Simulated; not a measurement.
# SnTmPd2, PBE +U: a self-consistent calculation at fixed positions

Program: an electronic-structure code (development build), plane waves with its own PAW datasets. The cell matches entry 1522425 of the Crystallography Open Database, at 1.019 times its volume per atom.

## Input

Lengths are in Å, energies in eV and positions fractional. Keys for the starting density, mixing and convergence are left out.

```yaml
crystal:
  lattice:
    - [0.0, 3.39096235, 3.39096235]
    - [3.39096235, 0.0, 3.39096235]
    - [3.39096235, 3.39096235, 0.0]
  atoms:
    - { symbol: Sn, position: [0.0, 0.0, 0.0] }
    - { symbol: Tm, position: [0.5, 0.5, 0.5], spin: 2.0 }
    - { symbol: Pd, position: [0.25, 0.25, 0.25], spin: 1.0 }
    - { symbol: Pd, position: [0.75, 0.75, 0.75], spin: 1.0 }
kpoints:
  mp_grid: { grid: [5, 5, 5], shift: [0.0, 0.0, 0.0] }
magnetization:
  spin_polarized: true
scf:
  occupations: { method: fermi_dirac, width: 0.0194 }
hamiltonian:
  pseudopotentials: { kind: paw }
  xc: pbe
  hubbard:
    projectors: all-electron-ortho-atomic
    sites:
      - { species: Pd, l: d, u: 2.09, j: 0.49 }
      - { species: Tm, l: f, u: 4.02, j: 0.8 }
basis:
  ecutwfc: 420
```

## Result

- Free energy: -32883.3422 eV per cell, -8220.8355 eV per atom (its zero depends on the PAW datasets)
- Energy extrapolated to zero smearing: -32883.3371 eV per cell
- Valence electrons: 73
- k-points at the start of the run: 63 (the crystal's symmetry wasn't imposed)
- Spin: collinear
- Total spin moment of the cell: about 1.7 μB

Electrons near each atom are the smooth valence density's integral over a sphere (radii in Å: Sn 1.40, Tm 1.40, Pd 1.40). The spheres may overlap, only waves up to 11 Å⁻¹ are summed, and the values aren't ionic charges. The spin moments are the program's own, from other spheres that don't overlap.

| Atom | Electrons | Spin moment, μB |
|---|---|---|
| Sn 1 | 12.25 | 0.01 |
| Tm 2 | 20.89 | 1.66 |
| Pd 3 | 17.28 | 0.01 |
| Pd 4 | 17.28 | 0.01 |

Long-wave Fourier components of the smooth valence density, as its integral over the cell times exp(-iG·r), in electrons:

| h k l | d, Å | Re | Im |
|---|---|---|---|
| 0 0 1 | 3.916 | -7.97 | 0.00 |
| 0 1 0 | 3.916 | -7.97 | 0.00 |
| 1 0 0 | 3.916 | -7.97 | 0.00 |
| 1 1 1 | 3.916 | -7.97 | 0.00 |
| 0 1 1 | 3.391 | 0.15 | 0.00 |
| 1 0 1 | 3.391 | 0.15 | 0.00 |
| 1 1 0 | 3.391 | 0.15 | 0.00 |
| 0 1 -1 | 2.398 | 38.8 | 0.00 |
| 1 0 -1 | 2.398 | 38.8 | 0.00 |
| 1 1 2 | 2.398 | 38.8 | 0.00 |
| 1 2 1 | 2.398 | 38.8 | 0.00 |
| 1 -1 0 | 2.398 | 38.8 | 0.00 |
| 2 1 1 | 2.398 | 38.8 | 0.00 |
| 0 1 2 | 2.045 | -6.44 | 0.00 |

This state isn't known to be the ground state. An open f shell has many self-consistent states, and a run often ends in a higher one.
